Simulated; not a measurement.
# SnCoS4Cu2, PBE: a self-consistent calculation at fixed positions

Program: an electronic-structure code (development build), plane waves with its own PAW datasets. The cell is strained, with displaced atoms. It was generated, and needn't be a real material.

## Input

Lengths are in Å, energies in eV and positions fractional. Keys for the starting density, mixing and convergence are left out.

```yaml
crystal:
  lattice:
    - [0.028542, 5.484978, -0.043806]
    - [5.605412, 0.028542, 0.068982]
    - [2.748009, 2.800557, -5.503097]
  atoms:
    - { symbol: Sn, position: [0.488146, 0.50734, 0.002845] }
    - { symbol: Co, position: [0.000198, 0.967895, 0.983363] }
    - { symbol: S, position: [0.358584, 0.364265, 0.773113] }
    - { symbol: S, position: [0.620924, 0.09028, 0.261205] }
    - { symbol: S, position: [0.895785, 0.907626, 0.748079] }
    - { symbol: S, position: [0.088584, 0.593826, 0.314805] }
    - { symbol: Cu, position: [0.739697, 0.266658, 0.485576] }
    - { symbol: Cu, position: [0.222675, 0.756423, 0.475187] }
kpoints:
  mp_grid: { grid: [4, 4, 3], shift: [0.5, 0.5, 0.0] }
magnetization:
  spin_polarized: false
scf:
  occupations: { method: fermi_dirac, width: 0.0112 }
  lower_state_search: "off"
hamiltonian:
  pseudopotentials: { kind: paw }
  xc: pbe
basis:
  ecutwfc: 420
```

## Result

- Free energy: -28009.5327 eV per cell, -3501.1916 eV per atom (its zero depends on the PAW datasets)
- Energy extrapolated to zero smearing: -28009.5297 eV per cell
- Valence electrons: 93
- k-points at the start of the run: 24
- Spin: not polarised

Electrons near each atom are the smooth valence density's integral over a sphere (radii in Å: Sn 1.40, Co 1.39, S 1.32, Cu 1.40). The spheres may overlap, only waves up to 11 Å⁻¹ are summed, and the values aren't ionic charges.

| Atom | Electrons |
|---|---|
| Sn 1 | 12.25 |
| Co 2 | 16.58 |
| S 3 | 5.36 |
| S 4 | 5.29 |
| S 5 | 5.48 |
| S 6 | 5.60 |
| Cu 7 | 18.54 |
| Cu 8 | 18.79 |

Long-wave Fourier components of the smooth valence density, as its integral over the cell times exp(-iG·r), in electrons:

| h k l | d, Å | Re | Im |
|---|---|---|---|
| 0 0 1 | 5.514 | -9.26 | -2.51 |
| 0 1 0 | 5.047 | 3.44 | 2.73 |
| 0 1 1 | 4.946 | 7.07 | 4.45 |
| 1 0 1 | 4.942 | 1.01 | 0.92 |
| 1 0 0 | 4.879 | 7.11 | -0.63 |
| 1 1 1 | 3.941 | -8.19 | 0.77 |
| 1 -1 0 | 3.899 | -8.06 | -6.71 |
| 1 -1 1 | 3.228 | 51.8 | 20.3 |
| 1 1 0 | 3.215 | 49.6 | 15.3 |
| 1 1 2 | 3.197 | 46.5 | 2.49 |
| 1 -1 -1 | 3.141 | 51.7 | -11.7 |
| 0 1 -1 | 3.109 | 4.36 | 0.34 |
| 1 0 2 | 3.076 | 8.75 | 4.02 |
| 0 1 2 | 3.039 | -0.83 | 4.25 |

This state isn't known to be the ground state.
